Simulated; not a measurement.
# Ca8As4, a composed functional: a self-consistent calculation at fixed positions

Program: an electronic-structure code (development build), plane waves with its own PAW datasets. The cell is strained, with displaced atoms. It was generated, and needn't be a real material.

## Input

Lengths are in Å, energies in eV and positions fractional. Keys for the starting density, mixing and convergence are left out.

```yaml
crystal:
  lattice:
    - [0.262751, 9.660022, 0.042391]
    - [4.707824, 0.131375, -0.078776]
    - [2.551971, 2.445078, -7.600904]
  atoms:
    - { symbol: Ca, position: [0.245013, 0.983028, 0.001564] }
    - { symbol: Ca, position: [0.701413, 0.994781, 0.026884] }
    - { symbol: Ca, position: [0.003473, 0.473997, 0.031043] }
    - { symbol: Ca, position: [0.511674, 0.475075, 0.988731] }
    - { symbol: Ca, position: [0.149937, 0.274553, 0.378948] }
    - { symbol: Ca, position: [0.650876, 0.323801, 0.33735] }
    - { symbol: Ca, position: [0.349764, 0.595212, 0.624484] }
    - { symbol: Ca, position: [0.804584, 0.70702, 0.652839] }
    - { symbol: As, position: [0.027368, 0.173633, 0.74286] }
    - { symbol: As, position: [0.570428, 0.160323, 0.747855] }
    - { symbol: As, position: [0.472731, 0.745678, 0.29399] }
    - { symbol: As, position: [0.893184, 0.879666, 0.24047] }
kpoints:
  mp_grid: { grid: [2, 4, 3], shift: [0.5, 0.0, 0.5] }
magnetization:
  spin_polarized: false
scf:
  occupations: { method: gaussian, width: 0.0396 }
  lower_state_search: "off"
hamiltonian:
  pseudopotentials: { kind: paw }
  xc:
    exchange: { pbe: { weight: 1.0, kappa: 1.225, mu: 0.1779 } }
    correlation: pbesol
basis:
  ecutwfc: 420
```

## Result

- Free energy: -33874.4603 eV per cell, -2822.8717 eV per atom (its zero depends on the PAW datasets)
- Energy extrapolated to zero smearing: -33874.4601 eV per cell
- Valence electrons: 140
- k-points at the start of the run: 12
- Spin: not polarised

Electrons near each atom are the smooth valence density's integral over a sphere (radii in Å: Ca 1.40, As 1.40). The spheres may overlap, only waves up to 11 Å⁻¹ are summed, and the values aren't ionic charges.

| Atom | Electrons |
|---|---|
| Ca 1 | 8.42 |
| Ca 2 | 8.68 |
| Ca 3 | 8.49 |
| Ca 4 | 8.57 |
| Ca 5 | 8.37 |
| Ca 6 | 8.54 |
| Ca 7 | 8.50 |
| Ca 8 | 8.37 |
| As 9 | 13.98 |
| As 10 | 14.15 |
| As 11 | 14.27 |
| As 12 | 14.08 |

Long-wave Fourier components of the smooth valence density, as its integral over the cell times exp(-iG·r), in electrons:

| h k l | d, Å | Re | Im |
|---|---|---|---|
| 1 0 0 | 9.221 | -6.42 | 11.6 |
| 0 0 1 | 7.569 | 9.14 | -2.28 |
| 1 0 1 | 6.938 | 5.89 | 4.11 |
| 1 0 -1 | 5.153 | -0.98 | 1.36 |
| 2 0 0 | 4.611 | 23.0 | -6.02 |
| 2 0 1 | 4.583 | 15.0 | -2.08 |
| 0 1 1 | 4.534 | 31.3 | -0.92 |
| 0 1 0 | 4.446 | 8.53 | -4.52 |
| 1 1 1 | 4.294 | -4.27 | 1.00 |
| 1 -1 0 | 4.079 | 12.6 | 15.3 |
| 1 1 0 | 3.934 | 5.22 | 0.72 |
| 1 0 2 | 3.931 | 3.58 | -22.6 |
| 1 -1 -1 | 3.875 | -11.6 | -0.22 |
| 0 0 2 | 3.784 | -23.6 | -0.96 |

This state isn't known to be the ground state.
